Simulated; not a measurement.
# Au2Sb4La2, PBE with spin-orbit coupling: a self-consistent calculation at fixed positions

Program: an electronic-structure code (development build), plane waves with its own PAW datasets. The cell is strained, with displaced atoms. It was generated, and needn't be a real material.

## Input

Lengths are in Å, energies in eV and positions fractional. Keys for the starting density, mixing and convergence are left out.

```yaml
crystal:
  lattice:
    - [4.387253, 0.003261, -0.00128]
    - [0.003261, 4.372826, -0.000195]
    - [-0.00301, -0.000458, 10.298057]
  atoms:
    - { symbol: Au, position: [0.769995, 0.277495, 0.044618] }
    - { symbol: Au, position: [0.190329, 0.699262, 0.021599] }
    - { symbol: Sb, position: [0.254965, 0.300221, 0.156001] }
    - { symbol: Sb, position: [0.742409, 0.728869, 0.844428] }
    - { symbol: La, position: [0.241429, 0.277146, 0.721371] }
    - { symbol: La, position: [0.776801, 0.712317, 0.222686] }
    - { symbol: Sb, position: [0.72341, 0.18597, 0.511206] }
    - { symbol: Sb, position: [0.206303, 0.800366, 0.513069] }
kpoints:
  mp_grid: { grid: [4, 4, 2], shift: [0.0, 0.0, 0.0] }
magnetization:
  noncollinear: true
  spin_orbit: true
scf:
  occupations: { method: fermi_dirac, width: 0.1052 }
hamiltonian:
  pseudopotentials: { kind: paw_fr }
  xc: pbe
basis:
  ecutwfc: 420
```

## Result

- Free energy: -64832.3412 eV per cell, -8104.0427 eV per atom (its zero depends on the PAW datasets)
- Energy extrapolated to zero smearing: -64832.3107 eV per cell
- Valence electrons: 120
- k-points at the start of the run: 20
- Spin: spinor wavefunctions, with every site's spin moment under 0.01 μB

Electrons near each atom are the smooth valence density's integral over a sphere (radii in Å: Au 1.40, Sb 1.40, La 1.40). The spheres may overlap, only waves up to 11 Å⁻¹ are summed, and the values aren't ionic charges.

| Atom | Electrons |
|---|---|
| Au 1 | 18.34 |
| Au 2 | 18.37 |
| Sb 3 | 13.90 |
| Sb 4 | 13.23 |
| La 5 | 8.33 |
| La 6 | 8.48 |
| Sb 7 | 13.24 |
| Sb 8 | 13.26 |

Long-wave Fourier components of the smooth valence density, as its integral over the cell times exp(-iG·r), in electrons:

| h k l | d, Å | Re | Im |
|---|---|---|---|
| 0 0 1 | 10.298 | 22.9 | -5.34 |
| 0 0 2 | 5.149 | 29.6 | -21.6 |
| 1 0 0 | 4.387 | 9.11 | 1.13 |
| 0 1 0 | 4.373 | -6.98 | 0.21 |
| 1 0 -1 | 4.037 | 9.57 | 4.33 |
| 1 0 1 | 4.035 | 1.27 | 0.43 |
| 0 1 -1 | 4.025 | -8.96 | -1.89 |
| 0 1 1 | 4.025 | -25.5 | 5.93 |
| 0 0 3 | 3.433 | -17.8 | -10.4 |
| 1 0 -2 | 3.340 | 20.7 | 2.45 |
| 1 0 2 | 3.338 | -8.45 | -3.27 |
| 0 1 -2 | 3.333 | 25.0 | -2.27 |
| 0 1 2 | 3.333 | -16.1 | 4.70 |
| 1 1 0 | 3.099 | 11.7 | 10.4 |

This state isn't known to be the ground state.
